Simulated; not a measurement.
# F6FeGeMn4Yb2, a composed functional: a self-consistent calculation at fixed positions

Program: an electronic-structure code (development build), plane waves with its own PAW datasets. The cell is a stack of two films. It was generated, and needn't be a real material.

## Input

Lengths are in Å, energies in eV and positions fractional. Keys for the starting density, mixing and convergence are left out.

```yaml
crystal:
  lattice:
    - [5.332371, 0.089425, 0.001875]
    - [2.441009, -4.499089, 0.028712]
    - [0.00327, -0.057203, 9.187115]
  atoms:
    - { symbol: F, position: [0.850499, 0.308921, 0.324572] }
    - { symbol: F, position: [0.978667, 0.665283, 0.163626] }
    - { symbol: F, position: [0.089477, 0.154115, 0.051714] }
    - { symbol: F, position: [0.349372, 0.302395, 0.381642] }
    - { symbol: F, position: [0.522096, 0.267637, 0.137734] }
    - { symbol: F, position: [0.474728, 0.840019, 0.205309] }
    - { symbol: Fe, position: [0.09105, 0.833854, 0.360328] }
    - { symbol: Ge, position: [0.774713, 0.486561, 0.164374] }
    - { symbol: Mn, position: [0.929616, 0.587269, 0.593521] }
    - { symbol: Mn, position: [0.887934, 0.111963, 0.610878] }
    - { symbol: Mn, position: [0.091917, 0.791079, 0.834249] }
    - { symbol: Mn, position: [0.429948, 0.620073, 0.605425] }
    - { symbol: Yb, position: [0.404396, 0.110994, 0.770455] }
    - { symbol: Yb, position: [0.792037, 0.420654, 0.888383] }
kpoints:
  mp_grid: { grid: [4, 4, 2], shift: [0.5, 0.0, 0.5] }
magnetization:
  spin_polarized: false
scf:
  occupations: { method: fermi_dirac }
  lower_state_search: standard
hamiltonian:
  pseudopotentials: { kind: paw }
  xc: { exchange: r2scan, correlation: pbe }
basis:
  ecutwfc: 500
```

## Result

- Free energy: -56852.4421 eV per cell, -4060.8887 eV per atom (its zero depends on the PAW datasets)
- Energy extrapolated to zero smearing: -56852.1291 eV per cell
- Valence electrons: 180
- k-points at the start of the run: 16
- Spin: not polarised

Electrons near each atom are the smooth valence density's integral over a sphere (radii in Å: F 0.96, Fe 1.40, Ge 1.40, Mn 1.40, Yb 1.40). The spheres may overlap, only waves up to 11 Å⁻¹ are summed, and the values aren't ionic charges.

| Atom | Electrons |
|---|---|
| F 1 | 6.85 |
| F 2 | 6.82 |
| F 3 | 6.75 |
| F 4 | 6.60 |
| F 5 | 6.65 |
| F 6 | 6.74 |
| Fe 7 | 14.94 |
| Ge 8 | 14.83 |
| Mn 9 | 14.25 |
| Mn 10 | 14.39 |
| Mn 11 | 14.28 |
| Mn 12 | 14.25 |
| Yb 13 | 22.08 |
| Yb 14 | 22.28 |

Long-wave Fourier components of the smooth valence density, as its integral over the cell times exp(-iG·r), in electrons:

| h k l | d, Å | Re | Im |
|---|---|---|---|
| 0 0 1 | 9.187 | -1.52 | 21.9 |
| 1 0 0 | 4.730 | 21.1 | 10.6 |
| 0 0 2 | 4.593 | -27.7 | -5.38 |
| 0 1 0 | 4.539 | -15.0 | -4.97 |
| 1 1 0 | 4.464 | 12.4 | -17.6 |
| 1 0 -1 | 4.214 | -7.37 | 17.6 |
| 1 0 1 | 4.196 | 0.52 | 7.40 |
| 0 1 1 | 4.090 | -0.06 | -6.32 |
| 0 1 -1 | 4.050 | -12.4 | -21.4 |
| 1 1 1 | 4.026 | -10.6 | -23.9 |
| 1 1 -1 | 4.003 | -11.0 | -15.5 |
| 1 0 -2 | 3.304 | 1.84 | -1.22 |
| 1 0 2 | 3.287 | 28.1 | 18.1 |
| 0 1 2 | 3.249 | -9.86 | 8.59 |

This state isn't known to be the ground state.
